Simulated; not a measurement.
# K3Hg2O8, a composed functional: a self-consistent calculation at fixed positions

Program: an electronic-structure code (development build), plane waves with its own PAW datasets. The cell is a known structure type with other elements put in, at an estimated volume. It was generated, and needn't be a real material.

## Input

Lengths are in Å, energies in eV and positions fractional. Keys for the starting density, mixing and convergence are left out.

```yaml
crystal:
  lattice:
    - [5.959994, 0.0, 0.0]
    - [-2.979997, 5.16151, 0.0]
    - [-2.979997, 1.720503, 7.396233]
  atoms:
    - { symbol: K, position: [0.0, 0.0, 0.0] }
    - { symbol: K, position: [0.20592, 0.79408, 0.61776] }
    - { symbol: K, position: [0.79408, 0.20592, 0.38224] }
    - { symbol: Hg, position: [0.40704, 0.59296, 0.22112] }
    - { symbol: Hg, position: [0.59296, 0.40704, 0.77888] }
    - { symbol: O, position: [0.72703, 0.27297, 0.69613] }
    - { symbol: O, position: [0.72703, 0.75793, 0.69613] }
    - { symbol: O, position: [0.24207, 0.27297, 0.69613] }
    - { symbol: O, position: [0.27297, 0.72703, 0.30387] }
    - { symbol: O, position: [0.75793, 0.72703, 0.30387] }
    - { symbol: O, position: [0.27297, 0.24207, 0.30387] }
    - { symbol: O, position: [0.32872, 0.67128, 0.98616] }
    - { symbol: O, position: [0.67128, 0.32872, 0.01384] }
kpoints:
  mp_grid: { grid: [4, 4, 3], shift: [0.0, 0.0, 0.0] }
magnetization:
  spin_polarized: false
scf:
  occupations: { method: gaussian, width: 0.0639 }
  lower_state_search: "off"
hamiltonian:
  pseudopotentials: { kind: paw }
  xc: { exchange: { slater: 0.36, rpw86: 0.64 }, correlation: lyp }
basis:
  ecutwfc: 420
```

## Result

- Free energy: -36497.9295 eV per cell, -2807.5330 eV per atom (its zero depends on the PAW datasets)
- Energy extrapolated to zero smearing: -36497.9179 eV per cell
- Valence electrons: 115
- k-points at the start of the run: 17
- Spin: not polarised

Electrons near each atom are the smooth valence density's integral over a sphere (radii in Å: K 1.40, Hg 1.40, O 0.95). The spheres may overlap, only waves up to 11 Å⁻¹ are summed, and the values aren't ionic charges.

| Atom | Electrons |
|---|---|
| K 1 | 7.81 |
| K 2 | 7.82 |
| K 3 | 7.82 |
| Hg 4 | 20.45 |
| Hg 5 | 20.45 |
| O 6 | 5.62 |
| O 7 | 5.62 |
| O 8 | 5.62 |
| O 9 | 5.62 |
| O 10 | 5.62 |
| O 11 | 5.62 |
| O 12 | 5.67 |
| O 13 | 5.67 |

Long-wave Fourier components of the smooth valence density, as its integral over the cell times exp(-iG·r), in electrons:

| h k l | d, Å | Re | Im |
|---|---|---|---|
| 0 0 1 | 7.396 | 2.70 | 0.00 |
| 0 1 0 | 5.027 | -24.0 | 0.00 |
| 1 -1 -1 | 5.027 | -24.0 | 0.00 |
| 1 0 0 | 5.027 | -24.0 | 0.00 |
| 0 1 1 | 4.680 | 12.5 | 0.00 |
| 1 -1 0 | 4.680 | 12.5 | 0.00 |
| 1 0 -1 | 4.680 | 12.5 | 0.00 |
| 0 1 -1 | 3.779 | -20.8 | 0.00 |
| 1 0 1 | 3.779 | -20.8 | 0.00 |
| 1 -1 -2 | 3.779 | -20.8 | 0.00 |
| 0 0 2 | 3.698 | -32.7 | 0.00 |
| 0 1 2 | 3.365 | 32.2 | 0.00 |
| 1 0 -2 | 3.365 | 32.2 | 0.00 |
| 1 -1 1 | 3.365 | 32.2 | 0.00 |

This state isn't known to be the ground state.
